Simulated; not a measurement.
# F6Ta3Be2Te2, PBE: a self-consistent calculation at fixed positions

Program: an electronic-structure code (development build), plane waves with its own PAW datasets. The cell is a stack of two films. It was generated, and needn't be a real material.

## Input

Lengths are in Å, energies in eV and positions fractional. Keys for the starting density, mixing and convergence are left out.

```yaml
crystal:
  lattice:
    - [3.708045, 0.019536, 0.026543]
    - [1.837104, -3.264154, -0.014548]
    - [0.112041, 0.135593, 15.743656]
  atoms:
    - { symbol: F, position: [0.806308, 0.037427, 0.02254] }
    - { symbol: F, position: [0.165636, 0.371354, 0.180989] }
    - { symbol: F, position: [0.492789, 0.706633, 0.346966] }
    - { symbol: F, position: [0.48557, 0.711825, 0.103734] }
    - { symbol: F, position: [0.80606, 0.048414, 0.264526] }
    - { symbol: F, position: [0.14381, 0.366923, 0.430403] }
    - { symbol: Ta, position: [0.80714, 0.049989, 0.141811] }
    - { symbol: Ta, position: [0.15919, 0.362402, 0.305308] }
    - { symbol: Ta, position: [0.486879, 0.718191, 0.471807] }
    - { symbol: Be, position: [0.269228, 0.00133, 0.611601] }
    - { symbol: Be, position: [0.61017, 0.327342, 0.840342] }
    - { symbol: Te, position: [0.615214, 0.330165, 0.669994] }
    - { symbol: Te, position: [0.937775, 0.677904, 0.894698] }
kpoints:
  mp_grid: { grid: [6, 6, 2], shift: [0.5, 0.5, 0.0] }
magnetization:
  spin_polarized: false
scf:
  occupations: { method: fermi_dirac }
  lower_state_search: "off"
hamiltonian:
  pseudopotentials: { kind: paw }
  xc: pbe
basis:
  ecutwfc: 420
```

## Result

- Free energy: -48783.2200 eV per cell, -3752.5554 eV per atom (its zero depends on the PAW datasets)
- Energy extrapolated to zero smearing: -48783.0705 eV per cell
- Valence electrons: 117
- k-points at the start of the run: 36
- Spin: not polarised

Electrons near each atom are the smooth valence density's integral over a sphere (radii in Å: F 0.96, Ta 1.40, Be 1.31, Te 1.40). The spheres may overlap, only waves up to 11 Å⁻¹ are summed, and the values aren't ionic charges.

| Atom | Electrons |
|---|---|
| F 1 | 6.78 |
| F 2 | 6.87 |
| F 3 | 6.85 |
| F 4 | 6.74 |
| F 5 | 6.87 |
| F 6 | 6.84 |
| Ta 7 | 11.64 |
| Ta 8 | 11.64 |
| Ta 9 | 11.14 |
| Be 10 | 2.27 |
| Be 11 | 2.08 |
| Te 12 | 14.25 |
| Te 13 | 14.31 |

Long-wave Fourier components of the smooth valence density, as its integral over the cell times exp(-iG·r), in electrons:

| h k l | d, Å | Re | Im |
|---|---|---|---|
| 0 0 1 | 15.741 | 0.01 | -24.6 |
| 0 0 2 | 7.870 | -5.70 | 1.03 |
| 0 0 3 | 5.247 | 1.79 | -0.36 |
| 0 0 4 | 3.935 | -17.2 | 14.7 |
| 0 1 0 | 3.273 | -7.61 | -1.36 |
| 1 0 0 | 3.240 | -0.58 | 10.8 |
| 0 1 -1 | 3.216 | 14.0 | 13.1 |
| 1 1 0 | 3.212 | 0.94 | 9.36 |
| 0 1 1 | 3.194 | 8.99 | 0.56 |
| 1 0 1 | 3.187 | 6.87 | 9.83 |
| 1 0 -1 | 3.161 | 25.1 | 17.2 |
| 1 1 1 | 3.150 | -4.69 | 24.4 |
| 0 0 5 | 3.148 | -23.9 | -11.8 |
| 1 1 -1 | 3.145 | 3.12 | 9.18 |

This state isn't known to be the ground state.
